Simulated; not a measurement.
# In4Li2Ru2, a composed functional: a self-consistent calculation at fixed positions

Program: an electronic-structure code (development build), plane waves with its own PAW datasets. The cell is disordered. It was generated, and needn't be a real material.

## Input

Lengths are in Å, energies in eV and positions fractional. Keys for the starting density, mixing and convergence are left out.

```yaml
crystal:
  lattice:
    - [4.887418, -0.078593, 0.317946]
    - [-0.20418, 5.561749, -0.0873]
    - [0.732431, -0.167973, 5.665419]
  atoms:
    - { symbol: In, position: [0.862412, 0.586413, 0.03595] }
    - { symbol: In, position: [0.942785, 0.34871, 0.597661] }
    - { symbol: In, position: [0.452213, 0.828355, 0.336016] }
    - { symbol: In, position: [0.39784, 0.650141, 0.788138] }
    - { symbol: Li, position: [0.888649, 0.874709, 0.640522] }
    - { symbol: Li, position: [0.80381, 0.109514, 0.044428] }
    - { symbol: Ru, position: [0.404157, 0.15414, 0.721818] }
    - { symbol: Ru, position: [0.34334, 0.359391, 0.183703] }
kpoints:
  mp_grid: { grid: [4, 3, 3], shift: [0.0, 0.5, 0.5] }
magnetization:
  spin_polarized: false
scf:
  occupations: { method: fermi_dirac, width: 0.0846 }
  lower_state_search: "off"
hamiltonian:
  pseudopotentials: { kind: paw }
  xc: { exchange: r2scan, correlation: pbe }
basis:
  ecutwfc: 500
```

## Result

- Free energy: -34634.3064 eV per cell, -4329.2883 eV per atom (its zero depends on the PAW datasets)
- Energy extrapolated to zero smearing: -34634.2320 eV per cell
- Valence electrons: 90
- k-points at the start of the run: 19
- Spin: not polarised

Electrons near each atom are the smooth valence density's integral over a sphere (radii in Å: In 1.40, Li 1.40, Ru 1.40). The spheres may overlap, only waves up to 11 Å⁻¹ are summed, and the values aren't ionic charges.

| Atom | Electrons |
|---|---|
| In 1 | 11.65 |
| In 2 | 11.58 |
| In 3 | 11.56 |
| In 4 | 11.64 |
| Li 5 | 2.87 |
| Li 6 | 2.83 |
| Ru 7 | 14.99 |
| Ru 8 | 14.98 |

Long-wave Fourier components of the smooth valence density, as its integral over the cell times exp(-iG·r), in electrons:

| h k l | d, Å | Re | Im |
|---|---|---|---|
| 0 0 1 | 5.603 | 2.65 | 7.25 |
| 0 1 0 | 5.554 | -14.0 | -6.73 |
| 1 0 0 | 4.802 | -17.2 | -12.3 |
| 1 0 1 | 4.047 | 0.08 | 4.09 |
| 0 1 -1 | 4.026 | -15.4 | 0.21 |
| 0 1 1 | 3.868 | -5.63 | 8.07 |
| 1 -1 0 | 3.716 | -2.63 | 2.81 |
| 1 1 0 | 3.554 | -15.5 | -4.39 |
| 1 -1 1 | 3.380 | 14.4 | -15.4 |
| 1 0 -1 | 3.345 | 0.47 | 0.96 |
| 1 1 1 | 3.171 | 2.45 | 12.5 |
| 1 -1 -1 | 2.875 | 4.45 | -1.71 |
| 1 1 -1 | 2.856 | -4.20 | 7.41 |
| 0 0 2 | 2.802 | -14.3 | -12.8 |

This state isn't known to be the ground state.
